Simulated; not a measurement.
# Eu4Ge4Mn4, a composed functional: a self-consistent calculation at fixed positions

Program: an electronic-structure code (development build), plane waves with its own PAW datasets. The cell is a known structure type with other elements put in, at an estimated volume. It was generated, and needn't be a real material.

## Input

Lengths are in Å, energies in eV and positions fractional. Keys for the starting density, mixing and convergence are left out.

```yaml
crystal:
  lattice:
    - [7.33267, 0.0, 0.0]
    - [0.0, 4.284511, 0.0]
    - [0.0, 0.0, 8.420784]
  atoms:
    - { symbol: Eu, position: [0.523, 0.25, 0.322] }
    - { symbol: Eu, position: [0.977, 0.75, 0.822] }
    - { symbol: Eu, position: [0.023, 0.25, 0.178] }
    - { symbol: Eu, position: [0.477, 0.75, 0.678] }
    - { symbol: Ge, position: [0.768, 0.25, 0.624] }
    - { symbol: Ge, position: [0.732, 0.75, 0.124] }
    - { symbol: Ge, position: [0.268, 0.25, 0.876] }
    - { symbol: Ge, position: [0.232, 0.75, 0.376] }
    - { symbol: Mn, position: [0.145, 0.25, 0.562] }
    - { symbol: Mn, position: [0.355, 0.75, 0.062] }
    - { symbol: Mn, position: [0.645, 0.25, 0.938] }
    - { symbol: Mn, position: [0.855, 0.75, 0.438] }
kpoints:
  mp_grid: { grid: [3, 4, 2], shift: [0.0, 0.0, 0.0] }
magnetization:
  spin_polarized: false
scf:
  occupations: { method: gaussian, width: 0.1371 }
  lower_state_search: "off"
hamiltonian:
  pseudopotentials: { kind: paw }
  xc:
    exchange: { pbe: { weight: 1.0, kappa: 0.762, mu: 0.2211 } }
    correlation: pbe
basis:
  ecutwfc: 420
```

## Result

- Free energy: -67817.0078 eV per cell, -5651.4173 eV per atom (its zero depends on the PAW datasets)
- Energy extrapolated to zero smearing: -67816.3921 eV per cell
- Valence electrons: 184
- k-points at the start of the run: 12
- Spin: not polarised

Electrons near each atom are the smooth valence density's integral over a sphere (radii in Å: Eu 1.40, Ge 1.40, Mn 1.40). The spheres may overlap, only waves up to 11 Å⁻¹ are summed, and the values aren't ionic charges.

| Atom | Electrons |
|---|---|
| Eu 1 | 14.74 |
| Eu 2 | 14.74 |
| Eu 3 | 14.74 |
| Eu 4 | 14.74 |
| Ge 5 | 12.95 |
| Ge 6 | 12.95 |
| Ge 7 | 12.95 |
| Ge 8 | 12.95 |
| Mn 9 | 14.10 |
| Mn 10 | 14.10 |
| Mn 11 | 14.10 |
| Mn 12 | 14.10 |

Long-wave Fourier components of the smooth valence density, as its integral over the cell times exp(-iG·r), in electrons:

| h k l | d, Å | Re | Im |
|---|---|---|---|
| 1 0 1 | 5.530 | -10.0 | 0.00 |
| 1 0 -1 | 5.530 | -10.0 | 0.00 |
| 0 0 2 | 4.210 | 5.21 | 0.00 |
| 0 1 1 | 3.819 | 7.15 | 0.00 |
| 0 1 -1 | 3.819 | -7.15 | 0.00 |
| 2 0 0 | 3.666 | -10.4 | 0.00 |
| 1 0 2 | 3.651 | 11.9 | 0.00 |
| 1 0 -2 | 3.651 | -11.9 | 0.00 |
| 1 1 1 | 3.387 | 0.72 | 0.00 |
| 1 1 -1 | 3.387 | 0.72 | 0.00 |
| 1 -1 1 | 3.387 | -0.72 | 0.00 |
| 1 -1 -1 | 3.387 | -0.72 | 0.00 |
| 2 0 1 | 3.361 | -1.06 | 0.00 |
| 2 0 -1 | 3.361 | 1.06 | 0.00 |

This state isn't known to be the ground state.
